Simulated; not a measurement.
# SePr2Be2, LDA +U: a self-consistent calculation at fixed positions

Program: an electronic-structure code (development build), plane waves with its own PAW datasets. The cell is a known structure type with other elements put in, at an estimated volume. It was generated, and needn't be a real material.

## Input

Lengths are in Å, energies in eV and positions fractional. Keys for the starting density, mixing and convergence are left out.

```yaml
crystal:
  lattice:
    - [2.00626907, 3.47495877, 0.0]
    - [-2.00626907, 3.47495877, 0.0]
    - [0.0, 0.0, 7.05745379]
  atoms:
    - { symbol: Se, position: [0.0, 0.0, 0.0] }
    - { symbol: Pr, position: [0.3333, 0.3334, 0.28799], spin: 2.0 }
    - { symbol: Pr, position: [0.6667, 0.6666, 0.71201], spin: -2.0 }
    - { symbol: Be, position: [0.3333, 0.3334, 0.6253] }
    - { symbol: Be, position: [0.6667, 0.6666, 0.3747] }
kpoints:
  mp_grid: { grid: [5, 5, 3], shift: [0.0, 0.0, 0.0] }
magnetization:
  spin_polarized: true
scf:
  occupations: { method: tetrahedron }
hamiltonian:
  pseudopotentials: { kind: paw }
  xc: lda
  hubbard:
    projectors: all-electron-ortho-atomic
    sites:
      - { species: Pr, l: f, u_eff: 2.03 }
      - { species: Se, l: p, u_eff: 0.0 }
    v: [{ species: [Pr, Se], l: [f, p], v: 0.83, r_cut: 3.698 }]
basis:
  ecutwfc: 420
```

## Result

- Free energy: -19058.9434 eV per cell, -3811.7887 eV per atom (its zero depends on the PAW datasets)
- Valence electrons: 46
- k-points at the start of the run: 24
- Spin: collinear
- Total spin moment of the cell: about 0.0 μB

Electrons near each atom are the smooth valence density's integral over a sphere (radii in Å: Se 1.40, Pr 1.40, Be 1.31). The spheres may overlap, only waves up to 11 Å⁻¹ are summed, and the values aren't ionic charges. The spin moments are the program's own, from other spheres that don't overlap.

| Atom | Electrons | Spin moment, μB |
|---|---|---|
| Se 1 | 14.99 | 0.00 |
| Pr 2 | 10.74 | 1.83 |
| Pr 3 | 10.74 | -1.83 |
| Be 4 | 2.31 | -0.06 |
| Be 5 | 2.31 | 0.06 |

Long-wave Fourier components of the smooth valence density, as its integral over the cell times exp(-iG·r), in electrons:

| h k l | d, Å | Re | Im |
|---|---|---|---|
| 0 0 1 | 7.058 | 7.22 | 0.00 |
| 0 0 2 | 3.529 | -0.04 | 0.00 |
| 0 1 0 | 3.475 | 4.27 | 0.00 |
| 1 0 0 | 3.475 | 4.29 | 0.00 |
| 1 1 0 | 3.475 | 4.29 | 0.00 |
| 0 1 1 | 3.118 | 3.96 | 0.00 |
| 0 1 -1 | 3.118 | 22.1 | 0.00 |
| 1 1 1 | 3.118 | 22.1 | 0.00 |
| 1 1 -1 | 3.118 | 3.92 | 0.00 |
| 1 0 1 | 3.118 | 3.92 | 0.00 |
| 1 0 -1 | 3.118 | 22.1 | 0.00 |
| 0 1 2 | 2.476 | 15.7 | 0.00 |
| 0 1 -2 | 2.476 | 10.3 | 0.00 |
| 1 0 2 | 2.476 | 15.7 | 0.00 |

This state isn't known to be the ground state. An open f shell has many self-consistent states, and a run often ends in a higher one.
